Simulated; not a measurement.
# Re2Li4F6, r2SCAN: a self-consistent calculation at fixed positions

Program: an electronic-structure code (development build), plane waves with its own PAW datasets. The cell is a known structure type with other elements put in, at an estimated volume. It was generated, and needn't be a real material.

## Input

Lengths are in Å, energies in eV and positions fractional. Keys for the starting density, mixing and convergence are left out.

```yaml
crystal:
  lattice:
    - [5.12847679, 0.0, 0.0]
    - [-2.5642384, 4.44139215, 0.0]
    - [-2.5642384, 1.48046043, 5.08538397]
  atoms:
    - { symbol: Re, position: [0.0, 0.0, 0.0] }
    - { symbol: Re, position: [0.5, 0.5, 0.5] }
    - { symbol: Li, position: [0.312, 0.688, 0.936] }
    - { symbol: Li, position: [0.812, 0.188, 0.436] }
    - { symbol: Li, position: [0.169, 0.831, 0.507] }
    - { symbol: Li, position: [0.669, 0.331, 0.007] }
    - { symbol: F, position: [0.8971, 0.7369, 0.7653] }
    - { symbol: F, position: [0.2631, 0.3949, 0.7653] }
    - { symbol: F, position: [0.6051, 0.1029, 0.7653] }
    - { symbol: F, position: [0.7631, 0.6029, 0.2653] }
    - { symbol: F, position: [0.1051, 0.2369, 0.2653] }
    - { symbol: F, position: [0.3971, 0.8949, 0.2653] }
kpoints:
  mp_grid: { grid: [4, 4, 4], shift: [0.0, 0.0, 0.5] }
magnetization:
  spin_polarized: false
scf:
  occupations: { method: fermi_dirac }
  lower_state_search: "off"
hamiltonian:
  pseudopotentials: { kind: paw }
  xc: r2scan
basis:
  ecutwfc: 500
```

## Result

- Free energy: -27436.6938 eV per cell, -2286.3911 eV per atom (its zero depends on the PAW datasets)
- Energy extrapolated to zero smearing: -27436.6311 eV per cell
- Valence electrons: 84
- k-points at the start of the run: 10
- Spin: not polarised

Electrons near each atom are the smooth valence density's integral over a sphere (radii in Å: Re 1.40, Li 1.40, F 0.96). The spheres may overlap, only waves up to 11 Å⁻¹ are summed, and the values aren't ionic charges.

| Atom | Electrons |
|---|---|
| Re 1 | 14.11 |
| Re 2 | 14.11 |
| Li 3 | 3.16 |
| Li 4 | 3.16 |
| Li 5 | 3.24 |
| Li 6 | 3.24 |
| F 7 | 6.82 |
| F 8 | 6.82 |
| F 9 | 6.82 |
| F 10 | 6.82 |
| F 11 | 6.82 |
| F 12 | 6.82 |

Long-wave Fourier components of the smooth valence density, as its integral over the cell times exp(-iG·r), in electrons:

| h k l | d, Å | Re | Im |
|---|---|---|---|
| 0 1 1 | 3.838 | 18.1 | -1.76 |
| 1 0 -1 | 3.838 | 18.1 | 1.76 |
| 1 -1 0 | 3.838 | 18.1 | -1.76 |
| 1 0 1 | 2.893 | 12.3 | -0.99 |
| 1 -1 -2 | 2.893 | 12.3 | 0.99 |
| 0 1 -1 | 2.893 | 12.3 | 0.99 |
| 1 1 0 | 2.564 | 5.99 | 0.00 |
| 1 -2 -1 | 2.564 | 5.99 | 0.00 |
| 2 -1 -1 | 2.564 | 5.99 | 0.00 |
| 0 0 2 | 2.543 | -9.19 | 7.92 |
| 1 1 1 | 2.290 | -22.9 | 2.22 |
| 1 -2 -2 | 2.290 | 22.9 | 2.22 |
| 2 -1 0 | 2.290 | 22.9 | -2.22 |
| 1 1 -1 | 2.290 | 22.9 | 2.22 |

This state isn't known to be the ground state.
